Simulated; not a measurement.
# Ge4Pd4, r2SCAN: a self-consistent calculation at fixed positions

Program: an electronic-structure code (development build), plane waves with its own PAW datasets. The cell is a known structure type with other elements put in, at an estimated volume. It was generated, and needn't be a real material.

## Input

Lengths are in Å, energies in eV and positions fractional. Keys for the starting density, mixing and convergence are left out.

```yaml
crystal:
  lattice:
    - [4.829706, 0.0, 0.0]
    - [0.0, 4.829706, 0.0]
    - [0.0, 0.0, 4.829706]
  atoms:
    - { symbol: Ge, position: [0.842, 0.842, 0.842] }
    - { symbol: Ge, position: [0.658, 0.158, 0.342] }
    - { symbol: Ge, position: [0.342, 0.658, 0.158] }
    - { symbol: Ge, position: [0.158, 0.342, 0.658] }
    - { symbol: Pd, position: [0.135, 0.135, 0.135] }
    - { symbol: Pd, position: [0.365, 0.865, 0.635] }
    - { symbol: Pd, position: [0.635, 0.365, 0.865] }
    - { symbol: Pd, position: [0.865, 0.635, 0.365] }
kpoints:
  mp_grid: { grid: [4, 4, 4], shift: [0.5, 0.5, 0.5] }
magnetization:
  spin_polarized: false
scf:
  occupations: { method: gaussian, width: 0.0592 }
  lower_state_search: "off"
hamiltonian:
  pseudopotentials: { kind: paw }
  xc: r2scan
basis:
  ecutwfc: 500
```

## Result

- Free energy: -45155.8057 eV per cell, -5644.4757 eV per atom (its zero depends on the PAW datasets)
- Energy extrapolated to zero smearing: -45155.8051 eV per cell
- Valence electrons: 128
- k-points at the start of the run: 4
- Spin: not polarised

Electrons near each atom are the smooth valence density's integral over a sphere (radii in Å: Ge 1.40, Pd 1.40). The spheres may overlap, only waves up to 11 Å⁻¹ are summed, and the values aren't ionic charges.

| Atom | Electrons |
|---|---|
| Ge 1 | 13.22 |
| Ge 2 | 13.22 |
| Ge 3 | 13.22 |
| Ge 4 | 13.22 |
| Pd 5 | 17.67 |
| Pd 6 | 17.67 |
| Pd 7 | 17.67 |
| Pd 8 | 17.67 |

Long-wave Fourier components of the smooth valence density, as the integral over the cell of the density times exp(-iG·r), in electrons:

| h k l | d, Å | Re | Im |
|---|---|---|---|
| 0 1 1 | 3.415 | 0.00 | -6.47 |
| 0 1 -1 | 3.415 | 0.00 | -6.47 |
| 1 0 1 | 3.415 | 0.00 | -6.47 |
| 1 0 -1 | 3.415 | 0.00 | 6.47 |
| 1 1 0 | 3.415 | 0.00 | -6.47 |
| 1 -1 0 | 3.415 | 0.00 | -6.47 |
| 1 1 1 | 2.788 | 18.7 | -3.20 |
| 1 1 -1 | 2.788 | 18.7 | 3.20 |
| 1 -1 1 | 2.788 | 18.7 | 3.20 |
| 1 -1 -1 | 2.788 | 18.7 | -3.20 |
| 0 0 2 | 2.415 | -18.3 | 0.00 |
| 0 2 0 | 2.415 | -18.3 | 0.00 |
| 2 0 0 | 2.415 | -18.3 | 0.00 |
| 0 1 2 | 2.160 | 0.00 | -6.21 |

This state isn't known to be the ground state.
